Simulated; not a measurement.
# Mn2O6Ba2, PBE +U: a self-consistent calculation at fixed positions

Program: an electronic-structure code (development build), plane waves with its own PAW datasets. The cell is a known structure type with other elements put in, at an estimated volume. It was generated, and needn't be a real material.

## Input

Lengths are in Å, energies in eV and positions fractional. Keys for the starting density, mixing and convergence are left out.

```yaml
crystal:
  lattice:
    - [3.87598097, 0.0, 0.0]
    - [0.0, 3.87598097, 0.0]
    - [0.0, 0.0, 7.75196193]
  atoms:
    - { symbol: Mn, position: [0.0, 0.0, 0.0], spin: 3.0 }
    - { symbol: Mn, position: [0.0, 0.0, 0.5], spin: -3.0 }
    - { symbol: O, position: [0.5, 0.0, 0.0] }
    - { symbol: O, position: [0.5, 0.0, 0.5] }
    - { symbol: O, position: [0.0, 0.5, 0.0] }
    - { symbol: O, position: [0.0, 0.5, 0.5] }
    - { symbol: O, position: [0.0, 0.0, 0.25] }
    - { symbol: O, position: [0.0, 0.0, 0.75] }
    - { symbol: Ba, position: [0.5, 0.5, 0.25] }
    - { symbol: Ba, position: [0.5, 0.5, 0.75] }
kpoints:
  mp_grid: { grid: [5, 5, 3], shift: [0.5, 0.5, 0.5] }
magnetization:
  spin_polarized: true
scf:
  occupations: { method: fermi_dirac }
hamiltonian:
  pseudopotentials: { kind: paw }
  xc: pbe
  hubbard:
    projectors: all-electron-ortho-atomic
    sites: [{ species: Mn, l: d, u_eff: 2.35 }]
basis:
  ecutwfc: 420
```

## Result

- Free energy: -23104.5427 eV per cell, -2310.4543 eV per atom (its zero depends on the PAW datasets)
- Energy extrapolated to zero smearing: -23104.5237 eV per cell
- Valence electrons: 86
- k-points at the start of the run: 12
- Spin: collinear
- Total spin moment of the cell: about 0.0 μB

Electrons near each atom are the smooth valence density's integral over a sphere (radii in Å: Mn 1.40, O 0.95, Ba 1.40). The spheres may overlap, only waves up to 11 Å⁻¹ are summed, and the values aren't ionic charges. The spin moments are the program's own, from other spheres that don't overlap.

| Atom | Electrons | Spin moment, μB |
|---|---|---|
| Mn 1 | 15.43 | 2.56 |
| Mn 2 | 15.43 | -2.56 |
| O 3 | 5.70 | 0.02 |
| O 4 | 5.70 | -0.02 |
| O 5 | 5.70 | 0.02 |
| O 6 | 5.70 | -0.02 |
| O 7 | 5.70 | 0.00 |
| O 8 | 5.70 | 0.00 |
| Ba 9 | 7.53 | 0.00 |
| Ba 10 | 7.53 | 0.00 |

Long-wave Fourier components of the smooth valence density, as the integral over the cell of the density times exp(-iG·r), in electrons:

| h k l | d, Å | Re | Im |
|---|---|---|---|
| 0 1 0 | 3.876 | 23.0 | 0.00 |
| 1 0 0 | 3.876 | 23.0 | 0.00 |
| 0 0 2 | 3.876 | 23.0 | 0.00 |
| 1 1 0 | 2.741 | 16.4 | 0.00 |
| 1 -1 0 | 2.741 | 16.4 | 0.00 |
| 0 1 2 | 2.741 | 16.5 | 0.00 |
| 0 1 -2 | 2.741 | 16.5 | 0.00 |
| 1 0 2 | 2.741 | 16.5 | 0.00 |
| 1 0 -2 | 2.741 | 16.5 | 0.00 |
| 1 1 2 | 2.238 | -7.62 | 0.00 |
| 1 1 -2 | 2.238 | -7.62 | 0.00 |
| 1 -1 2 | 2.238 | -7.62 | 0.00 |
| 1 -1 -2 | 2.238 | -7.62 | 0.00 |
| 0 2 0 | 1.938 | 33.2 | 0.00 |

This state isn't known to be the ground state.
